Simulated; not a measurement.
# F6CrHg, PBE +U: a self-consistent calculation at fixed positions

Program: an electronic-structure code (development build), plane waves with its own PAW datasets. The cell matches entry 1525284 of the Crystallography Open Database, at 1.041 times its volume per atom.

## Input

Lengths are in Å, energies in eV and positions fractional. Keys for the starting density, mixing and convergence are left out.

```yaml
crystal:
  lattice:
    - [5.196636, 0.0, 0.0]
    - [-2.598318, 4.50042, 0.0]
    - [0.0, -3.000277, 4.818643]
  atoms:
    - { symbol: F, position: [0.2385, 0.857, 0.7855], spin: 0.0 }
    - { symbol: F, position: [0.9285, 0.167, 0.7855], spin: 0.0 }
    - { symbol: F, position: [0.6185, 0.547, 0.7855], spin: 0.0 }
    - { symbol: F, position: [0.7615, 0.143, 0.2145], spin: 0.0 }
    - { symbol: F, position: [0.0715, 0.833, 0.2145], spin: 0.0 }
    - { symbol: F, position: [0.3815, 0.453, 0.2145], spin: 0.0 }
    - { symbol: Cr, position: [0.0, 0.0, 0.0], spin: 3.0 }
    - { symbol: Hg, position: [0.5, 0.0, 0.5], spin: 0.0 }
kpoints:
  mp_grid: { grid: [4, 5, 4], shift: [0.5, 0.0, 0.0] }
magnetization:
  spin_polarized: true
scf:
  occupations: { method: fermi_dirac }
hamiltonian:
  pseudopotentials: { kind: paw }
  xc: pbe
  hubbard:
    projectors: atomic
    sites: [{ species: Cr, l: d, u: 2.31, j: 0.81 }]
    double_counting: amf
basis:
  ecutwfc: 420
```

## Result

- Free energy: -22041.2148 eV per cell, -2755.1519 eV per atom (its zero depends on the PAW datasets)
- Energy extrapolated to zero smearing: -22041.2021 eV per cell
- Valence electrons: 76
- k-points at the start of the run: 40
- Spin: collinear
- Total spin moment of the cell: about 2.0 μB

Electrons near each atom are the smooth valence density's integral over a sphere (radii in Å: F 0.96, Cr 1.40, Hg 1.40). The spheres may overlap, only waves up to 11 Å⁻¹ are summed, and the values aren't ionic charges. The spin moments are the program's own, from other spheres that don't overlap.

| Atom | Electrons | Spin moment, μB |
|---|---|---|
| F 1 | 6.67 | 0.02 |
| F 2 | 6.67 | 0.02 |
| F 3 | 6.67 | 0.02 |
| F 4 | 6.67 | 0.02 |
| F 5 | 6.67 | 0.02 |
| F 6 | 6.67 | 0.02 |
| Cr 7 | 14.11 | 1.55 |
| Hg 8 | 18.37 | 0.00 |

Eigenvalues of the Hubbard occupation matrices (spin up; spin down):

- Cr 7 3d: 0.39 0.46 0.46 0.97 0.97; 0.24 0.24 0.34 0.46 0.46

Long-wave Fourier components of the smooth valence density, as its integral over the cell times exp(-iG·r), in electrons:

| h k l | d, Å | Re | Im |
|---|---|---|---|
| 0 0 1 | 4.819 | 3.70 | 0.00 |
| 0 1 -1 | 4.297 | -1.63 | 0.00 |
| 1 0 0 | 4.297 | -1.63 | 0.00 |
| 1 -1 0 | 4.297 | -1.63 | 0.00 |
| 0 1 0 | 3.820 | 26.8 | 0.00 |
| 1 0 -1 | 3.820 | 26.8 | 0.00 |
| 1 -1 1 | 3.820 | 26.8 | 0.00 |
| 0 1 -2 | 2.818 | 20.0 | 0.00 |
| 1 0 1 | 2.818 | 20.0 | 0.00 |
| 1 -1 -1 | 2.818 | 20.0 | 0.00 |
| 1 1 -1 | 2.598 | 4.62 | 0.00 |
| 1 -2 1 | 2.598 | 4.62 | 0.00 |
| 2 -1 0 | 2.598 | 4.62 | 0.00 |
| 1 0 -2 | 2.433 | -3.98 | 0.00 |

This state isn't known to be the ground state.
